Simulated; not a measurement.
# In2SrEr2, PBE: a self-consistent calculation at fixed positions

Program: an electronic-structure code (development build), plane waves with its own PAW datasets. The cell is a known structure type with other elements put in, at an estimated volume. It was generated, and needn't be a real material.

## Input

Lengths are in Å, energies in eV and positions fractional. Keys for the starting density, mixing and convergence are left out.

```yaml
crystal:
  lattice:
    - [0.0, 4.623536, 0.0]
    - [4.623536, 0.0, 0.0]
    - [2.311768, 2.311768, -5.800154]
  atoms:
    - { symbol: In, position: [0.378, 0.378, 0.244] }
    - { symbol: In, position: [0.622, 0.622, 0.756] }
    - { symbol: Sr, position: [0.0, 0.0, 0.0] }
    - { symbol: Er, position: [0.75, 0.25, 0.5] }
    - { symbol: Er, position: [0.25, 0.75, 0.5] }
kpoints:
  mp_grid: { grid: [4, 4, 3], shift: [0.5, 0.5, 0.5] }
magnetization:
  spin_polarized: false
scf:
  occupations: { method: gaussian, width: 0.0272 }
  lower_state_search: "off"
hamiltonian:
  pseudopotentials: { kind: paw }
  xc: pbe
basis:
  ecutwfc: 420
```

## Result

- Free energy: -38909.7923 eV per cell, -7781.9585 eV per atom (its zero depends on the PAW datasets)
- Energy extrapolated to zero smearing: -38909.7855 eV per cell
- Valence electrons: 80
- k-points at the start of the run: 16
- Spin: not polarised

Electrons near each atom are the smooth valence density's integral over a sphere (radii in Å: In 1.40, Sr 1.40, Er 1.40). The spheres may overlap, only waves up to 11 Å⁻¹ are summed, and the values aren't ionic charges.

| Atom | Electrons |
|---|---|
| In 1 | 11.88 |
| In 2 | 11.88 |
| Sr 3 | 8.08 |
| Er 4 | 20.35 |
| Er 5 | 20.35 |

Long-wave Fourier components of the smooth valence density, as its integral over the cell times exp(-iG·r), in electrons:

| h k l | d, Å | Re | Im |
|---|---|---|---|
| 0 0 1 | 5.800 | -30.0 | 0.00 |
| 0 1 0 | 4.295 | -7.56 | 0.00 |
| 0 1 1 | 4.295 | -7.56 | 0.00 |
| 1 0 0 | 4.295 | -7.56 | 0.00 |
| 1 0 1 | 4.295 | -7.56 | 0.00 |
| 1 1 1 | 3.269 | -9.33 | 0.00 |
| 1 -1 0 | 3.269 | -9.33 | 0.00 |
| 0 1 2 | 2.966 | 14.6 | 0.00 |
| 0 1 -1 | 2.966 | 14.6 | 0.00 |
| 1 0 2 | 2.966 | 14.6 | 0.00 |
| 1 0 -1 | 2.966 | 14.6 | 0.00 |
| 0 0 2 | 2.900 | 18.3 | 0.00 |
| 1 1 0 | 2.848 | 32.9 | 0.00 |
| 1 1 2 | 2.848 | 32.9 | 0.00 |

This state isn't known to be the ground state.
